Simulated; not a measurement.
# AsTm, r2SCAN: a self-consistent calculation at fixed positions

Program: an electronic-structure code (development build), plane waves with its own PAW datasets. The cell is a known structure type with other elements put in, then strained and with its atoms displaced. It was generated, and needn't be a real material.

## Input

Lengths are in Å, energies in eV and positions fractional. Keys for the starting density, mixing and convergence are left out.

```yaml
crystal:
  lattice:
    - [-0.004672, 2.893881, 2.894939]
    - [2.903058, -0.005148, 2.895414]
    - [2.904152, 2.89545, -0.006242]
  atoms:
    - { symbol: As, position: [0.976866, 0.022367, 0.997201] }
    - { symbol: Tm, position: [0.495938, 0.517676, 0.497774] }
kpoints:
  mp_grid: { grid: [5, 5, 5], shift: [0.0, 0.0, 0.0] }
magnetization:
  spin_polarized: false
scf:
  occupations: { method: fermi_dirac }
  lower_state_search: standard
hamiltonian:
  pseudopotentials: { kind: paw }
  xc: r2scan
basis:
  ecutwfc: 500
```

## Result

- Free energy: -17789.4641 eV per cell, -8894.7321 eV per atom (its zero depends on the PAW datasets)
- Energy extrapolated to zero smearing: -17789.3095 eV per cell
- Valence electrons: 38
- k-points at the start of the run: 63
- Spin: not polarised

Electrons near each atom are the smooth valence density's integral over a sphere (radii in Å: As 1.40, Tm 1.40). The spheres may overlap, only waves up to 11 Å⁻¹ are summed, and the values aren't ionic charges.

| Atom | Electrons |
|---|---|
| As 1 | 14.17 |
| Tm 2 | 20.76 |

Long-wave Fourier components of the smooth valence density, as its integral over the cell times exp(-iG·r), in electrons:

| h k l | d, Å | Re | Im |
|---|---|---|---|
| 0 0 1 | 3.353 | -5.81 | -0.04 |
| 0 1 0 | 3.351 | -5.82 | 0.33 |
| 1 0 0 | 3.350 | -5.92 | 1.16 |
| 1 1 1 | 3.343 | -5.77 | 1.44 |
| 0 1 1 | 2.906 | 25.2 | -2.71 |
| 1 1 0 | 2.898 | 25.2 | -1.26 |
| 1 0 1 | 2.897 | 25.1 | 2.22 |
| 1 0 -1 | 2.054 | 19.2 | 1.07 |
| 1 -1 0 | 2.053 | 18.8 | 3.68 |
| 0 1 -1 | 2.051 | 19.0 | -2.63 |
| 1 1 2 | 2.050 | 19.2 | -0.39 |
| 1 2 1 | 2.050 | 18.9 | -3.02 |
| 2 1 1 | 2.047 | 19.0 | 0.67 |
| 1 -1 -1 | 1.753 | -4.12 | 0.40 |

This state isn't known to be the ground state.
